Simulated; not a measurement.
# Cd4As4Na4, PBE: a self-consistent calculation at fixed positions

Program: an electronic-structure code (development build), plane waves with its own PAW datasets. The cell is strained, with displaced atoms. It was generated, and needn't be a real material.

## Input

Lengths are in Å, energies in eV and positions fractional. Keys for the starting density, mixing and convergence are left out.

```yaml
crystal:
  lattice:
    - [7.584713, -0.00647, -0.103917]
    - [-0.003818, 4.542088, -0.085774]
    - [-0.110336, -0.154321, 7.973979]
  atoms:
    - { symbol: Cd, position: [0.357221, 0.748655, 0.061049] }
    - { symbol: Cd, position: [0.135223, 0.287488, 0.564281] }
    - { symbol: Cd, position: [0.871379, 0.76562, 0.427861] }
    - { symbol: Cd, position: [0.65698, 0.243889, 0.88766] }
    - { symbol: As, position: [0.714661, 0.775121, 0.117404] }
    - { symbol: As, position: [0.778645, 0.282078, 0.599365] }
    - { symbol: As, position: [0.220923, 0.756956, 0.384306] }
    - { symbol: As, position: [0.28638, 0.240848, 0.867201] }
    - { symbol: Na, position: [0.475885, 0.72191, 0.664817] }
    - { symbol: Na, position: [0.017535, 0.259989, 0.189741] }
    - { symbol: Na, position: [0.973055, 0.794887, 0.834591] }
    - { symbol: Na, position: [0.510145, 0.221968, 0.316821] }
kpoints:
  mp_grid: { grid: [3, 4, 3], shift: [0.0, 0.0, 0.5] }
magnetization:
  spin_polarized: false
scf:
  occupations: { method: methfessel_paxton, width: 0.0225 }
  lower_state_search: "off"
hamiltonian:
  pseudopotentials: { kind: paw }
  xc: pbe
basis:
  ecutwfc: 420
```

## Result

- Free energy: -58392.0801 eV per cell, -4866.0067 eV per atom (its zero depends on the PAW datasets)
- Energy extrapolated to zero smearing: -58392.0801 eV per cell
- Valence electrons: 176
- k-points at the start of the run: 19
- Spin: not polarised

Electrons near each atom are the smooth valence density's integral over a sphere (radii in Å: Cd 1.40, As 1.40, Na 1.40). The spheres may overlap, only waves up to 11 Å⁻¹ are summed, and the values aren't ionic charges.

| Atom | Electrons |
|---|---|
| Cd 1 | 18.73 |
| Cd 2 | 18.80 |
| Cd 3 | 18.79 |
| Cd 4 | 18.76 |
| As 5 | 14.02 |
| As 6 | 14.14 |
| As 7 | 14.08 |
| As 8 | 14.05 |
| Na 9 | 8.28 |
| Na 10 | 8.26 |
| Na 11 | 8.26 |
| Na 12 | 8.26 |

Long-wave Fourier components of the smooth valence density, as the integral over the cell of the density times exp(-iG·r), in electrons:

| h k l | d, Å | Re | Im |
|---|---|---|---|
| 0 0 1 | 7.967 | -4.83 | 3.10 |
| 1 0 0 | 7.582 | 1.97 | 0.25 |
| 1 0 -1 | 5.570 | -30.4 | 3.49 |
| 1 0 1 | 5.418 | -34.8 | -3.50 |
| 0 1 0 | 4.540 | 0.63 | 0.21 |
| 0 1 -1 | 4.011 | -28.0 | 8.32 |
| 0 0 2 | 3.984 | 22.1 | 6.52 |
| 1 -1 0 | 3.899 | -3.25 | 3.93 |
| 1 1 0 | 3.891 | 1.33 | 2.92 |
| 0 1 1 | 3.881 | 40.6 | -0.23 |
| 2 0 0 | 3.791 | -26.6 | 3.09 |
| 1 0 -2 | 3.567 | 2.16 | -4.52 |
| 1 1 -1 | 3.563 | 7.70 | -6.24 |
| 1 -1 1 | 3.528 | -1.30 | 1.54 |

This state isn't known to be the ground state.
